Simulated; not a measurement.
# PdSm, PBEsol: a self-consistent calculation at fixed positions

Program: an electronic-structure code (development build), plane waves with its own PAW datasets. The cell is a known structure type with other elements put in, at an estimated volume. It was generated, and needn't be a real material.

## Input

Lengths are in Å, energies in eV and positions fractional. Keys for the starting density, mixing and convergence are left out.

```yaml
crystal:
  lattice:
    - [3.467471, 0.0, 0.0]
    - [0.0, 3.467471, 0.0]
    - [0.0, 0.0, 3.467471]
  atoms:
    - { symbol: Pd, position: [0.0, 0.0, 0.0] }
    - { symbol: Sm, position: [0.5, 0.5, 0.5] }
kpoints:
  mp_grid: { grid: [5, 5, 5], shift: [0.0, 0.0, 0.0] }
magnetization:
  spin_polarized: false
scf:
  occupations: { method: fermi_dirac, width: 0.055 }
  lower_state_search: "off"
hamiltonian:
  pseudopotentials: { kind: paw }
  xc: pbesol
basis:
  ecutwfc: 420
```

## Result

- Free energy: -15048.2277 eV per cell, -7524.1139 eV per atom (its zero depends on the PAW datasets)
- Energy extrapolated to zero smearing: -15048.0650 eV per cell
- Valence electrons: 34
- k-points at the start of the run: 10
- Spin: not polarised

Electrons near each atom are the smooth valence density's integral over a sphere (radii in Å: Pd 1.40, Sm 1.40). The spheres may overlap, only waves up to 11 Å⁻¹ are summed, and the values aren't ionic charges.

| Atom | Electrons |
|---|---|
| Pd 1 | 17.34 |
| Sm 2 | 13.82 |

Long-wave Fourier components of the smooth valence density, as the integral over the cell of the density times exp(-iG·r), in electrons:

| h k l | d, Å | Re | Im |
|---|---|---|---|
| 0 0 1 | 3.467 | 3.08 | 0.00 |
| 0 1 0 | 3.467 | 3.08 | 0.00 |
| 1 0 0 | 3.467 | 3.08 | 0.00 |
| 0 1 1 | 2.452 | 16.5 | 0.00 |
| 0 1 -1 | 2.452 | 16.5 | 0.00 |
| 1 0 1 | 2.452 | 16.5 | 0.00 |
| 1 0 -1 | 2.452 | 16.5 | 0.00 |
| 1 1 0 | 2.452 | 16.5 | 0.00 |
| 1 -1 0 | 2.452 | 16.5 | 0.00 |
| 1 1 1 | 2.002 | 2.18 | 0.00 |
| 1 1 -1 | 2.002 | 2.18 | 0.00 |
| 1 -1 1 | 2.002 | 2.18 | 0.00 |
| 1 -1 -1 | 2.002 | 2.18 | 0.00 |
| 0 0 2 | 1.734 | 9.54 | 0.00 |

This state isn't known to be the ground state. Spin polarisation was switched off, and a magnetic state may lie much lower.
